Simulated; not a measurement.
# Na4I2Cl2, a composed functional: a self-consistent calculation at fixed positions

Program: an electronic-structure code (development build), plane waves with its own PAW datasets. The cell is a known structure type with other elements put in, at an estimated volume. It was generated, and needn't be a real material.

## Input

Lengths are in Å, energies in eV and positions fractional. Keys for the starting density, mixing and convergence are left out.

```yaml
crystal:
  lattice:
    - [7.22418, 0.0, 0.0]
    - [0.0, 4.430337, 0.0]
    - [4.0e-05, 0.0, 7.469603]
  atoms:
    - { symbol: Na, position: [0.53302, 0.0, 0.74363] }
    - { symbol: Na, position: [0.99824, 0.5, 0.75634] }
    - { symbol: Na, position: [0.53302, 0.0, 0.25638] }
    - { symbol: Na, position: [0.99824, 0.5, 0.24366] }
    - { symbol: I, position: [0.17386, 0.0, 0.5] }
    - { symbol: I, position: [0.357, 0.5, 0.0] }
    - { symbol: Cl, position: [0.68091, 0.5, 0.5] }
    - { symbol: Cl, position: [0.85072, 0.0, 0.0] }
kpoints:
  mp_grid: { grid: [2, 2, 1], shift: [0, 0, 0] }
magnetization:
  spin_polarized: false
scf:
  occupations: { method: fermi_dirac, width: 0.0184 }
hamiltonian:
  pseudopotentials: { kind: paw }
  xc:
    exchange: pbe
    correlation: pbe
    exx: { coeff: 0.393, omega: 0.132 }
basis:
  ecutwfc: 420
```

## Result

The hybrid ran on the mesh above. Its free energy and density were then corrected to a 3×4×3 mesh, by adding the change that a PBE run showed between the two meshes.

- Free energy: -23161.4006 eV per cell, -2895.1751 eV per atom (its zero depends on the PAW datasets)
- Valence electrons: 84
- k-points at the start of the run: 4
- Spin: not polarised

Electrons near each atom are the smooth valence density's integral over a sphere (radii in Å: Na 1.40, I 1.40, Cl 1.28). The spheres may overlap, only waves up to 11 Å⁻¹ are summed, and the values aren't ionic charges.

| Atom | Electrons |
|---|---|
| Na 1 | 8.16 |
| Na 2 | 8.16 |
| Na 3 | 8.16 |
| Na 4 | 8.16 |
| I 5 | 15.18 |
| I 6 | 15.18 |
| Cl 7 | 6.23 |
| Cl 8 | 6.23 |

Long-wave Fourier components of the smooth valence density, as its integral over the cell times exp(-iG·r), in electrons:

| h k l | d, Å | Re | Im |
|---|---|---|---|
| 1 0 0 | 7.224 | -1.07 | -11.4 |
| 1 0 1 | 5.193 | -8.29 | 0.79 |
| 1 0 -1 | 5.193 | -8.29 | 0.79 |
| 0 1 1 | 3.811 | -16.0 | 0.00 |
| 0 1 -1 | 3.811 | -16.0 | 0.00 |
| 1 1 0 | 3.777 | -10.6 | 1.06 |
| 1 -1 0 | 3.777 | -10.6 | 1.06 |
| 0 0 2 | 3.735 | 4.74 | 0.00 |
| 2 0 0 | 3.612 | 13.6 | -2.71 |
| 1 1 1 | 3.370 | 2.51 | 25.6 |
| 1 -1 1 | 3.370 | 2.51 | 25.6 |
| 1 1 -1 | 3.370 | 2.51 | 25.6 |
| 1 -1 -1 | 3.370 | 2.51 | 25.6 |
| 1 0 2 | 3.318 | -1.38 | -14.4 |

This state isn't known to be the ground state.
